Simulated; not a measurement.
# S8P8, PBE: a self-consistent calculation at fixed positions

Program: an electronic-structure code (development build), plane waves with its own PAW datasets. The cell is strained, with displaced atoms. It was generated, and needn't be a real material.

## Input

Lengths are in Å, energies in eV and positions fractional. Keys for the starting density, mixing and convergence are left out.

```yaml
crystal:
  lattice:
    - [4.705, 4.353048, 0.031213]
    - [4.845547, -4.504842, 0.063304]
    - [1.792487, 0.000466, -8.385369]
  atoms:
    - { symbol: S, position: [0.552128, 0.471847, 0.255206] }
    - { symbol: S, position: [0.487448, 0.532715, 0.761245] }
    - { symbol: P, position: [0.538657, 0.776521, 0.133111] }
    - { symbol: P, position: [0.228251, 0.467327, 0.374105] }
    - { symbol: P, position: [0.450018, 0.245886, 0.859232] }
    - { symbol: P, position: [0.751175, 0.550223, 0.614919] }
    - { symbol: S, position: [0.043705, 0.948555, 0.233923] }
    - { symbol: S, position: [0.963883, 0.04686, 0.740442] }
    - { symbol: S, position: [0.490613, 0.906701, 0.337896] }
    - { symbol: S, position: [0.100366, 0.515821, 0.177427] }
    - { symbol: S, position: [0.543961, 0.09286, 0.674419] }
    - { symbol: S, position: [0.905168, 0.477706, 0.825647] }
    - { symbol: P, position: [0.202321, 0.798537, 0.437916] }
    - { symbol: P, position: [0.208569, 0.808576, 0.068075] }
    - { symbol: P, position: [0.796191, 0.207812, 0.56055] }
    - { symbol: P, position: [0.794094, 0.209953, 0.911719] }
kpoints:
  mp_grid: { grid: [3, 3, 2], shift: [0.5, 0.0, 0.5] }
magnetization:
  spin_polarized: false
scf:
  occupations: { method: fermi_dirac }
  lower_state_search: "off"
hamiltonian:
  pseudopotentials: { kind: paw }
  xc: pbe
basis:
  ecutwfc: 420
```

## Result

- Free energy: -13261.1320 eV per cell, -828.8208 eV per atom (its zero depends on the PAW datasets)
- Energy extrapolated to zero smearing: -13261.1319 eV per cell
- Valence electrons: 88
- k-points at the start of the run: 9
- Spin: not polarised

Electrons near each atom are the smooth valence density's integral over a sphere (radii in Å: S 1.32, P 1.39). The spheres may overlap, only waves up to 11 Å⁻¹ are summed, and the values aren't ionic charges.

| Atom | Electrons |
|---|---|
| S 1 | 5.44 |
| S 2 | 5.84 |
| P 3 | 4.94 |
| P 4 | 4.98 |
| P 5 | 5.19 |
| P 6 | 4.97 |
| S 7 | 5.60 |
| S 8 | 5.54 |
| S 9 | 5.63 |
| S 10 | 5.66 |
| S 11 | 5.89 |
| S 12 | 5.65 |
| P 13 | 4.78 |
| P 14 | 5.10 |
| P 15 | 5.12 |
| P 16 | 5.17 |

Long-wave Fourier components of the smooth valence density, as its integral over the cell times exp(-iG·r), in electrons:

| h k l | d, Å | Re | Im |
|---|---|---|---|
| 0 0 1 | 8.403 | -1.03 | 0.53 |
| 0 1 0 | 6.538 | -4.08 | 0.18 |
| 1 0 0 | 6.329 | -4.13 | 1.67 |
| 0 1 1 | 5.533 | 14.2 | 0.02 |
| 1 0 1 | 5.433 | -12.9 | -1.56 |
| 0 1 -1 | 4.854 | -17.5 | -0.13 |
| 1 0 -1 | 4.747 | 17.0 | -0.77 |
| 1 1 0 | 4.678 | 12.7 | -1.07 |
| 1 1 1 | 4.485 | 0.21 | 0.65 |
| 1 -1 0 | 4.427 | -8.02 | -0.13 |
| 0 0 2 | 4.201 | -17.5 | 0.35 |
| 1 -1 1 | 3.928 | 4.72 | -0.08 |
| 1 -1 -1 | 3.906 | -3.29 | -0.99 |
| 1 1 -1 | 3.779 | 0.22 | -1.15 |

This state isn't known to be the ground state.
